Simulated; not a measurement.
# LaNi2Si2, a composed functional: a self-consistent calculation at fixed positions

Program: an electronic-structure code (development build), plane waves with its own PAW datasets. The cell is a known structure type with other elements put in, then strained and with its atoms displaced. It was generated, and needn't be a real material.

## Input

Lengths are in Å, energies in eV and positions fractional. Keys for the starting density, mixing and convergence are left out.

```yaml
crystal:
  lattice:
    - [0.00456, 4.186783, -0.026266]
    - [4.173186, 0.00456, 0.000965]
    - [2.087773, 2.125591, -4.750785]
  atoms:
    - { symbol: La, position: [0.015116, 0.987669, 0.00465] }
    - { symbol: Ni, position: [0.731425, 0.238458, 0.503235] }
    - { symbol: Ni, position: [0.236695, 0.765491, 0.509392] }
    - { symbol: Si, position: [0.277359, 0.278268, 0.452708] }
    - { symbol: Si, position: [0.712976, 0.732272, 0.558065] }
kpoints:
  mp_grid: { grid: [5, 5, 4], shift: [0.0, 0.0, 0.0] }
magnetization:
  spin_polarized: false
scf:
  occupations: { method: fermi_dirac }
  lower_state_search: "off"
hamiltonian:
  pseudopotentials: { kind: paw }
  xc: { exchange: rpw86, correlation: lyp }
basis:
  ecutwfc: 420
```

## Result

- Free energy: -19331.2804 eV per cell, -3866.2561 eV per atom (its zero depends on the PAW datasets)
- Energy extrapolated to zero smearing: -19331.2378 eV per cell
- Valence electrons: 55
- k-points at the start of the run: 51
- Spin: not polarised

Electrons near each atom are the smooth valence density's integral over a sphere (radii in Å: La 1.40, Ni 1.38, Si 1.40). The spheres may overlap, only waves up to 11 Å⁻¹ are summed, and the values aren't ionic charges.

| Atom | Electrons |
|---|---|
| La 1 | 8.41 |
| Ni 2 | 18.64 |
| Ni 3 | 18.62 |
| Si 4 | 4.52 |
| Si 5 | 4.52 |

Long-wave Fourier components of the smooth valence density, as its integral over the cell times exp(-iG·r), in electrons:

| h k l | d, Å | Re | Im |
|---|---|---|---|
| 0 0 1 | 4.738 | -29.6 | 1.22 |
| 1 0 1 | 3.847 | 6.31 | -0.64 |
| 0 1 0 | 3.820 | 7.71 | 0.43 |
| 0 1 1 | 3.818 | 1.84 | 0.49 |
| 1 0 0 | 3.812 | 4.40 | -0.61 |
| 1 1 1 | 2.959 | -20.8 | -1.60 |
| 1 -1 0 | 2.952 | -20.8 | -3.61 |
| 1 0 2 | 2.537 | 1.86 | -0.47 |
| 1 1 2 | 2.519 | 26.3 | 0.10 |
| 0 1 -1 | 2.519 | 1.57 | 0.24 |
| 0 1 2 | 2.518 | 6.33 | -0.29 |
| 1 -1 1 | 2.516 | 26.3 | 1.23 |
| 1 0 -1 | 2.506 | 3.18 | -0.14 |
| 1 1 0 | 2.500 | 26.2 | 2.14 |

This state isn't known to be the ground state.
